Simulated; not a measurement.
# Bi2H2Ca2, PBE with spin-orbit coupling: a self-consistent calculation at fixed positions

Program: an electronic-structure code (development build), plane waves with its own PAW datasets. The cell is a known structure type with other elements put in, at an estimated volume. It was generated, and needn't be a real material.

## Input

Lengths are in Å, energies in eV and positions fractional. Keys for the starting density, mixing and convergence are left out.

```yaml
crystal:
  lattice:
    - [3.997354, 0.0, 0.0]
    - [0.0, 3.997354, 0.0]
    - [0.0, 0.0, 7.109757]
  atoms:
    - { symbol: Bi, position: [0.25, 0.25, 0.6495] }
    - { symbol: Bi, position: [0.75, 0.75, 0.3505] }
    - { symbol: H, position: [0.75, 0.25, 0.0] }
    - { symbol: H, position: [0.25, 0.75, 0.0] }
    - { symbol: Ca, position: [0.25, 0.25, 0.1949] }
    - { symbol: Ca, position: [0.75, 0.75, 0.8051] }
kpoints:
  mp_grid: { grid: [5, 5, 3], shift: [0.5, 0.5, 0.0] }
magnetization:
  noncollinear: true
  spin_orbit: true
scf:
  occupations: { method: fermi_dirac }
hamiltonian:
  pseudopotentials: { kind: paw_fr }
  xc: pbe
basis:
  ecutwfc: 420
```

## Result

- Free energy: -28543.7465 eV per cell, -4757.2911 eV per atom (its zero depends on the PAW datasets)
- Energy extrapolated to zero smearing: -28543.6950 eV per cell
- Valence electrons: 52
- k-points at the start of the run: 12
- Spin: spinor wavefunctions, with every site's spin moment under 0.01 μB

Electrons near each atom are the smooth valence density's integral over a sphere (radii in Å: Bi 1.40, H 0.66, Ca 1.40). The spheres may overlap, only waves up to 11 Å⁻¹ are summed, and the values aren't ionic charges.

| Atom | Electrons |
|---|---|
| Bi 1 | 13.00 |
| Bi 2 | 13.00 |
| H 3 | 0.62 |
| H 4 | 0.62 |
| Ca 5 | 8.58 |
| Ca 6 | 8.58 |

Long-wave Fourier components of the smooth valence density, as its integral over the cell times exp(-iG·r), in electrons:

| h k l | d, Å | Re | Im |
|---|---|---|---|
| 0 0 1 | 7.110 | -7.70 | 0.00 |
| 0 0 2 | 3.555 | -13.8 | 0.00 |
| 0 1 1 | 3.484 | 2.93 | 0.00 |
| 0 1 -1 | 3.484 | -2.93 | 0.00 |
| 1 0 1 | 3.484 | 2.93 | 0.00 |
| 1 0 -1 | 3.484 | -2.93 | 0.00 |
| 1 1 0 | 2.827 | -23.9 | 0.00 |
| 1 -1 0 | 2.827 | 23.9 | 0.00 |
| 0 1 2 | 2.656 | -19.5 | 0.00 |
| 0 1 -2 | 2.656 | 19.5 | 0.00 |
| 1 0 2 | 2.656 | -19.5 | 0.00 |
| 1 0 -2 | 2.656 | 19.5 | 0.00 |
| 1 1 1 | 2.627 | 5.89 | 0.00 |
| 1 1 -1 | 2.627 | 5.89 | 0.00 |

This state isn't known to be the ground state.
